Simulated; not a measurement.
# Ca2Ti2Si2O10B, PBE: a self-consistent calculation at fixed positions

Program: an electronic-structure code (development build), plane waves with its own PAW datasets. The cell is a crystal's, with a point defect. It was generated, and needn't be a real material.

## Input

Lengths are in Å, energies in eV and positions fractional. Keys for the starting density, mixing and convergence are left out.

```yaml
crystal:
  lattice:
    - [-6.904485, 0.026052, 0.008271]
    - [-1.244196, -4.314337, 2.954459]
    - [-1.276796, 4.318235, 2.946284]
  atoms:
    - { symbol: Ca, position: [0.750505, 0.831173, 0.166407] }
    - { symbol: Ca, position: [0.255779, 0.166229, 0.831971] }
    - { symbol: Ti, position: [0.494152, 0.503891, 0.49913] }
    - { symbol: Ti, position: [0.001076, 0.50259, 0.503461] }
    - { symbol: Si, position: [0.251476, 0.811711, 0.187291] }
    - { symbol: Si, position: [0.747978, 0.193536, 0.817283] }
    - { symbol: O, position: [0.25029, 0.437907, 0.55751] }
    - { symbol: O, position: [0.752322, 0.558319, 0.437379] }
    - { symbol: O, position: [0.084428, 0.105187, 0.248798] }
    - { symbol: O, position: [0.420172, 0.745401, 0.890386] }
    - { symbol: O, position: [0.924127, 0.886065, 0.744272] }
    - { symbol: O, position: [0.579264, 0.247808, 0.107169] }
    - { symbol: O, position: [0.609092, 0.172189, 0.608074] }
    - { symbol: O, position: [0.893921, 0.394699, 0.827793] }
    - { symbol: O, position: [0.393593, 0.824426, 0.398053] }
    - { symbol: O, position: [0.104209, 0.607627, 0.171585] }
    - { symbol: B, position: [0.981219, 0.888546, 0.481317] }
kpoints:
  mp_grid: { grid: [3, 4, 4], shift: [0.5, 0.0, 0.0] }
magnetization:
  spin_polarized: false
scf:
  occupations: { method: fermi_dirac }
  lower_state_search: "off"
hamiltonian:
  pseudopotentials: { kind: paw }
  xc: pbe
basis:
  ecutwfc: 420
```

## Result

- Free energy: -15749.2876 eV per cell, -926.4287 eV per atom (its zero depends on the PAW datasets)
- Energy extrapolated to zero smearing: -15749.1998 eV per cell
- Valence electrons: 115
- k-points at the start of the run: 26
- Spin: not polarised

Electrons near each atom are the smooth valence density's integral over a sphere (radii in Å: Ca 1.40, Ti 1.40, Si 1.40, O 0.95, B 1.15). The spheres may overlap, only waves up to 11 Å⁻¹ are summed, and the values aren't ionic charges.

| Atom | Electrons |
|---|---|
| Ca 1 | 8.65 |
| Ca 2 | 8.59 |
| Ti 3 | 12.34 |
| Ti 4 | 12.65 |
| Si 5 | 7.43 |
| Si 6 | 7.27 |
| O 7 | 5.88 |
| O 8 | 5.83 |
| O 9 | 5.85 |
| O 10 | 5.87 |
| O 11 | 6.05 |
| O 12 | 5.87 |
| O 13 | 5.85 |
| O 14 | 5.87 |
| O 15 | 5.85 |
| O 16 | 5.87 |
| B 17 | 4.06 |

Long-wave Fourier components of the smooth valence density, as its integral over the cell times exp(-iG·r), in electrons:

| h k l | d, Å | Re | Im |
|---|---|---|---|
| 1 0 0 | 6.346 | 2.22 | -0.26 |
| 0 1 0 | 4.874 | -13.5 | 1.92 |
| 0 0 1 | 4.865 | -17.3 | -0.10 |
| 1 0 1 | 4.676 | 1.95 | -0.17 |
| 1 1 0 | 4.655 | -3.04 | 1.89 |
| 0 1 -1 | 4.316 | 7.84 | -1.25 |
| 1 -1 1 | 3.582 | -1.75 | -0.79 |
| 1 1 -1 | 3.556 | -1.11 | -1.15 |
| 1 -1 0 | 3.377 | -0.64 | -1.21 |
| 1 0 -1 | 3.363 | -0.47 | 0.56 |
| 1 1 1 | 3.199 | -1.13 | -1.60 |
| 2 0 1 | 3.180 | -26.5 | -0.62 |
| 2 0 0 | 3.173 | 7.28 | 1.19 |
| 2 1 0 | 3.164 | -24.3 | 0.88 |

This state isn't known to be the ground state.
